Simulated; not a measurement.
# O6Ba2Sb2, r2SCAN: a self-consistent calculation at fixed positions

Program: an electronic-structure code (development build), plane waves with its own PAW datasets. The cell is a known structure type with other elements put in, at an estimated volume, with no exact symmetry. It was generated, and needn't be a real material.

## Input

Lengths are in Å, energies in eV and positions fractional. Keys for the starting density, mixing and convergence are left out.

```yaml
crystal:
  lattice:
    - [4.54081621, 0.0136092, -0.01883233]
    - [0.01745787, 5.76031985, -0.01930662]
    - [-1.99354304, -0.0280316, 6.75004814]
  atoms:
    - { symbol: O, position: [0.178806, 0.020022, 0.323414] }
    - { symbol: O, position: [0.806859, 0.507314, 0.688175] }
    - { symbol: O, position: [0.788892, 0.981818, 0.683437] }
    - { symbol: O, position: [0.171639, 0.480171, 0.335219] }
    - { symbol: O, position: [0.657985, 0.239935, 0.10159] }
    - { symbol: O, position: [0.378727, 0.74342, 0.891392] }
    - { symbol: Ba, position: [0.306511, 0.235181, 0.699121] }
    - { symbol: Ba, position: [0.658312, 0.769074, 0.298117] }
    - { symbol: Sb, position: [0.088311, 0.251018, 0.147937] }
    - { symbol: Sb, position: [0.927045, 0.771823, 0.847836] }
kpoints:
  mp_grid: { grid: [4, 3, 3], shift: [0.0, 0.0, 0.0] }
magnetization:
  spin_polarized: false
scf:
  occupations: { method: fermi_dirac, width: 0.1033 }
  lower_state_search: "off"
hamiltonian:
  pseudopotentials: { kind: paw }
  xc: r2scan
basis:
  ecutwfc: 500
```

## Result

- Free energy: -28341.0638 eV per cell, -2834.1064 eV per atom (its zero depends on the PAW datasets)
- Energy extrapolated to zero smearing: -28341.0133 eV per cell
- Valence electrons: 86
- k-points at the start of the run: 19
- Spin: not polarised

Electrons near each atom are the smooth valence density's integral over a sphere (radii in Å: O 0.95, Ba 1.40, Sb 1.40). The spheres may overlap, only waves up to 11 Å⁻¹ are summed, and the values aren't ionic charges.

| Atom | Electrons |
|---|---|
| O 1 | 5.83 |
| O 2 | 5.71 |
| O 3 | 5.94 |
| O 4 | 5.76 |
| O 5 | 5.68 |
| O 6 | 5.62 |
| Ba 7 | 7.36 |
| Ba 8 | 7.35 |
| Sb 9 | 14.20 |
| Sb 10 | 14.29 |

Long-wave Fourier components of the smooth valence density, as its integral over the cell times exp(-iG·r), in electrons:

| h k l | d, Å | Re | Im |
|---|---|---|---|
| 0 0 1 | 6.742 | 9.60 | 0.82 |
| 0 1 0 | 5.760 | 3.17 | -0.71 |
| 0 1 -1 | 4.394 | 16.2 | -0.58 |
| 0 1 1 | 4.365 | -14.6 | 0.41 |
| 1 0 0 | 4.349 | 15.4 | -0.10 |
| 1 0 -1 | 4.253 | 15.8 | 1.31 |
| 1 1 0 | 3.478 | -11.5 | -0.59 |
| 1 -1 0 | 3.465 | 11.3 | 2.83 |
| 1 1 -1 | 3.435 | 18.7 | -0.97 |
| 1 -1 -1 | 3.409 | -16.4 | -0.34 |
| 0 0 2 | 3.371 | -22.2 | 0.99 |
| 1 0 1 | 3.254 | -9.35 | 0.15 |
| 1 0 -2 | 3.136 | -16.0 | -1.57 |
| 0 1 -2 | 2.918 | 25.8 | -0.95 |

This state isn't known to be the ground state.
